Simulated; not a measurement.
# Pd3Tl, PBE: a self-consistent calculation at fixed positions

Program: an electronic-structure code (development build), plane waves with its own PAW datasets. The cell is a crystal's, with a point defect. It was generated, and needn't be a real material.

## Input

Lengths are in Å, energies in eV and positions fractional. Keys for the starting density, mixing and convergence are left out.

```yaml
crystal:
  lattice:
    - [-0.025933, 4.208834, -0.026329]
    - [4.241192, -0.025933, 0.003535]
    - [2.104433, 2.115256, -3.819394]
  atoms:
    - { symbol: Pd, position: [0.012867, 0.000296, 0.991812] }
    - { symbol: Pd, position: [0.741174, 0.251853, 0.512748] }
    - { symbol: Tl, position: [0.241802, 0.752729, 0.504013] }
    - { symbol: Pd, position: [0.511577, 0.468944, 0.019075] }
kpoints:
  mp_grid: { grid: [5, 5, 5], shift: [0.0, 0.5, 0.5] }
magnetization:
  spin_polarized: false
scf:
  occupations: { method: fermi_dirac }
  lower_state_search: "off"
hamiltonian:
  pseudopotentials: { kind: paw }
  xc: pbe
basis:
  ecutwfc: 420
```

## Result

- Free energy: -32363.4299 eV per cell, -8090.8575 eV per atom (its zero depends on the PAW datasets)
- Energy extrapolated to zero smearing: -32363.3967 eV per cell
- Valence electrons: 67
- k-points at the start of the run: 63
- Spin: not polarised

Electrons near each atom are the smooth valence density's integral over a sphere (radii in Å: Pd 1.40, Tl 1.40). The spheres may overlap, only waves up to 11 Å⁻¹ are summed, and the values aren't ionic charges.

| Atom | Electrons |
|---|---|
| Pd 1 | 17.26 |
| Pd 2 | 17.26 |
| Tl 3 | 11.42 |
| Pd 4 | 17.27 |

Long-wave Fourier components of the smooth valence density, as its integral over the cell times exp(-iG·r), in electrons:

| h k l | d, Å | Re | Im |
|---|---|---|---|
| 0 0 1 | 3.808 | 5.01 | 0.38 |
| 0 1 0 | 3.708 | 0.24 | -7.69 |
| 1 0 1 | 3.703 | -0.31 | -2.88 |
| 0 1 1 | 3.703 | 0.90 | 4.66 |
| 1 0 0 | 3.664 | -0.32 | 4.93 |
| 1 -1 0 | 3.006 | 4.35 | -5.28 |
| 1 1 1 | 2.969 | 4.74 | 0.03 |
| 1 -1 1 | 2.371 | 32.2 | -3.66 |
| 1 1 2 | 2.350 | 32.4 | -2.04 |
| 1 -1 -1 | 2.348 | 32.2 | -0.73 |
| 1 1 0 | 2.333 | 32.1 | 0.93 |
| 1 0 2 | 2.186 | 1.29 | 6.67 |
| 0 1 -1 | 2.180 | -0.14 | 0.87 |
| 0 1 2 | 2.177 | -1.17 | -2.59 |

This state isn't known to be the ground state.
